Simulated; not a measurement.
# NaCrSe2, PBE: a self-consistent calculation at fixed positions

Program: an electronic-structure code (development build), plane waves with its own PAW datasets. The cell is strained, with displaced atoms. It was generated, and needn't be a real material.

## Input

Lengths are in Å, energies in eV and positions fractional. Keys for the starting density, mixing and convergence are left out.

```yaml
crystal:
  lattice:
    - [1.835446, 3.181398, -0.001639]
    - [-1.845248, 3.187057, -0.000775]
    - [0.001705, -2.125338, 6.631058]
  atoms:
    - { symbol: Na, position: [0.460333, 0.527032, 0.519671] }
    - { symbol: Cr, position: [0.025095, 0.005344, 0.010915] }
    - { symbol: Se, position: [0.291545, 0.285296, 0.805874] }
    - { symbol: Se, position: [0.711703, 0.745436, 0.193271] }
kpoints:
  mp_grid: { grid: [6, 6, 3], shift: [0.5, 0.5, 0.0] }
magnetization:
  spin_polarized: false
scf:
  occupations: { method: fermi_dirac }
  lower_state_search: "off"
hamiltonian:
  pseudopotentials: { kind: paw }
  xc: pbe
basis:
  ecutwfc: 420
```

## Result

- Free energy: -15804.0753 eV per cell, -3951.0188 eV per atom (its zero depends on the PAW datasets)
- Energy extrapolated to zero smearing: -15803.9727 eV per cell
- Valence electrons: 55
- k-points at the start of the run: 54
- Spin: not polarised

Electrons near each atom are the smooth valence density's integral over a sphere (radii in Å: Na 1.40, Cr 1.40, Se 1.40). The spheres may overlap, only waves up to 11 Å⁻¹ are summed, and the values aren't ionic charges.

| Atom | Electrons |
|---|---|
| Na 1 | 8.31 |
| Cr 2 | 13.52 |
| Se 3 | 15.16 |
| Se 4 | 15.21 |

Long-wave Fourier components of the smooth valence density, as the integral over the cell of the density times exp(-iG·r), in electrons:

| h k l | d, Å | Re | Im |
|---|---|---|---|
| 0 0 1 | 6.630 | 14.7 | 0.18 |
| 0 0 2 | 3.315 | -1.15 | -3.15 |
| 0 1 0 | 3.151 | 0.23 | 1.09 |
| 1 1 -1 | 3.145 | 3.51 | -2.61 |
| 1 0 0 | 3.142 | -2.57 | -3.16 |
| 0 1 -1 | 3.038 | -5.21 | 2.17 |
| 1 1 0 | 3.032 | -4.41 | 0.90 |
| 1 0 -1 | 3.032 | -6.25 | 1.88 |
| 0 1 1 | 2.686 | 32.5 | -4.38 |
| 1 1 -2 | 2.683 | 33.6 | -0.58 |
| 1 0 1 | 2.680 | 31.2 | -1.28 |
| 0 1 -2 | 2.489 | -8.36 | 1.45 |
| 1 0 -2 | 2.486 | -5.57 | -2.97 |
| 1 1 1 | 2.485 | -10.8 | -0.53 |

This state isn't known to be the ground state. Spin polarisation was switched off, and a magnetic state may lie much lower.
